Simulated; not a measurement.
# Cl8SbI3, PBE: a self-consistent calculation at fixed positions

Program: an electronic-structure code (development build), plane waves with its own PAW datasets. The cell is a slab in vacuum. It was generated, and needn't be a real material.

## Input

Lengths are in Å, energies in eV and positions fractional. Keys for the starting density, mixing and convergence are left out.

```yaml
crystal:
  lattice:
    - [9.413014, 0.0, 0.0]
    - [0.230282, -7.646844, 0.0]
    - [0.0, 0.0, 23.08838273]
  atoms:
    - { symbol: Cl, position: [0.799234, 0.932547, 0.40288057] }
    - { symbol: Cl, position: [0.531115, 0.176885, 0.52424221] }
    - { symbol: Cl, position: [0.963825, 0.562232, 0.47555881] }
    - { symbol: Cl, position: [0.363383, 0.557974, 0.44953083] }
    - { symbol: Cl, position: [0.674598, 0.555504, 0.55870807] }
    - { symbol: Cl, position: [0.150647, 0.712993, 0.59496965] }
    - { symbol: Sb, position: [0.896574, 0.63658, 0.58017504] }
    - { symbol: I, position: [0.187154, 0.044628, 0.45918805] }
    - { symbol: I, position: [0.884421, 0.208422, 0.43610583] }
    - { symbol: I, position: [0.461607, 0.91425, 0.48646349] }
    - { symbol: Cl, position: [0.980395, 0.343783, 0.59711943] }
    - { symbol: Cl, position: [0.836075, 0.910095, 0.5670643] }
kpoints:
  mp_grid: { grid: [2, 3, 1], shift: [0.5, 0.5, 0.0] }
magnetization:
  spin_polarized: false
scf:
  occupations: { method: fermi_dirac }
hamiltonian:
  pseudopotentials: { kind: paw }
  xc: pbe
basis:
  ecutwfc: 420
efield:
  axis: 3
  dipole_correction: true
```

## Result

- Free energy: -37661.5950 eV per cell, -3138.4663 eV per atom (its zero depends on the PAW datasets)
- Energy extrapolated to zero smearing: -37661.5030 eV per cell
- Valence electrons: 122
- k-points at the start of the run: 3
- Spin: not polarised

Electrons near each atom are the smooth valence density's integral over a sphere (radii in Å: Cl 1.28, Sb 1.40, I 1.40). The spheres may overlap, only waves up to 11 Å⁻¹ are summed, and the values aren't ionic charges.

| Atom | Electrons |
|---|---|
| Cl 1 | 6.12 |
| Cl 2 | 6.20 |
| Cl 3 | 6.13 |
| Cl 4 | 6.02 |
| Cl 5 | 6.25 |
| Cl 6 | 6.12 |
| Sb 7 | 13.28 |
| I 8 | 14.96 |
| I 9 | 14.92 |
| I 10 | 14.97 |
| Cl 11 | 6.17 |
| Cl 12 | 6.30 |

Long-wave Fourier components of the smooth valence density, as the integral over the cell of the density times exp(-iG·r), in electrons:

| h k l | d, Å | Re | Im |
|---|---|---|---|
| 0 0 1 | 23.088 | -112 | 1.89 |
| 0 0 2 | 11.544 | 83.6 | -1.28 |
| 1 0 0 | 9.409 | 21.9 | 11.0 |
| 1 0 1 | 8.713 | -20.9 | -3.74 |
| 1 0 -1 | 8.713 | -13.5 | -13.4 |
| 0 0 3 | 7.696 | -47.3 | -3.00 |
| 0 1 0 | 7.647 | 14.3 | 6.84 |
| 1 0 2 | 7.293 | 12.8 | -4.95 |
| 1 0 -2 | 7.293 | -2.92 | 9.15 |
| 0 1 1 | 7.259 | -24.5 | -19.1 |
| 0 1 -1 | 7.259 | -4.44 | 7.60 |
| 0 1 2 | 6.375 | 32.6 | 25.5 |
| 0 1 -2 | 6.375 | -2.65 | -19.7 |
| 1 1 0 | 6.024 | -9.57 | -15.3 |

This state isn't known to be the ground state.
